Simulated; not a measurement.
# Ca4B4, r2SCAN: a self-consistent calculation at fixed positions

Program: an electronic-structure code (development build), plane waves with its own PAW datasets. The cell is a known structure type with other elements put in, at an estimated volume, with no exact symmetry. It was generated, and needn't be a real material.

## Input

Lengths are in Å, energies in eV and positions fractional. Keys for the starting density, mixing and convergence are left out.

```yaml
crystal:
  lattice:
    - [3.93599218, -0.03797261, -0.02843437]
    - [2.0246448, -5.93651981, -0.03974666]
    - [0.04242063, -0.02552948, -5.91097744]
  atoms:
    - { symbol: Ca, position: [0.44924, 0.104606, 0.7562] }
    - { symbol: Ca, position: [0.55457, 0.887981, 0.254495] }
    - { symbol: B, position: [0.09818, 0.812697, 0.937281] }
    - { symbol: B, position: [0.904826, 0.19609, 0.444625] }
    - { symbol: B, position: [0.902567, 0.190362, 0.05797] }
    - { symbol: B, position: [0.09311, 0.801926, 0.558212] }
    - { symbol: Ca, position: [0.729237, 0.548475, 0.747009] }
    - { symbol: Ca, position: [0.28861, 0.453518, 0.244733] }
kpoints:
  mp_grid: { grid: [5, 3, 3], shift: [0.5, 0.5, 0.0] }
magnetization:
  spin_polarized: false
scf:
  occupations: { method: cold, width: 0.0279 }
  lower_state_search: "off"
hamiltonian:
  pseudopotentials: { kind: paw }
  xc: r2scan
basis:
  ecutwfc: 500
```

## Result

- Free energy: -7908.7573 eV per cell, -988.5947 eV per atom (its zero depends on the PAW datasets)
- Energy extrapolated to zero smearing: -7908.7572 eV per cell
- Valence electrons: 52
- k-points at the start of the run: 23
- Spin: not polarised

Electrons near each atom are the smooth valence density's integral over a sphere (radii in Å: Ca 1.40, B 1.15). The spheres may overlap, only waves up to 11 Å⁻¹ are summed, and the values aren't ionic charges.

| Atom | Electrons |
|---|---|
| Ca 1 | 8.60 |
| Ca 2 | 8.59 |
| B 3 | 2.45 |
| B 4 | 2.42 |
| B 5 | 2.44 |
| B 6 | 2.45 |
| Ca 7 | 8.58 |
| Ca 8 | 8.58 |

Long-wave Fourier components of the smooth valence density, as its integral over the cell times exp(-iG·r), in electrons:

| h k l | d, Å | Re | Im |
|---|---|---|---|
| 0 1 0 | 5.917 | 0.64 | 0.39 |
| 0 0 1 | 5.910 | 0.15 | 0.12 |
| 0 1 1 | 4.199 | 2.09 | -0.18 |
| 0 1 -1 | 4.164 | -1.77 | -0.71 |
| 1 1 0 | 3.756 | -7.72 | -0.04 |
| 1 0 0 | 3.713 | -8.75 | 0.31 |
| 1 1 1 | 3.193 | 6.66 | -0.36 |
| 1 0 1 | 3.159 | -6.83 | 0.23 |
| 1 1 -1 | 3.147 | -6.49 | 1.07 |
| 1 0 -1 | 3.129 | 6.46 | -1.08 |
| 0 2 0 | 2.958 | 7.18 | 0.01 |
| 0 0 2 | 2.955 | -18.0 | 0.18 |
| 1 2 0 | 2.813 | -2.74 | -0.49 |
| 1 -1 0 | 2.760 | -2.11 | -0.07 |

This state isn't known to be the ground state.
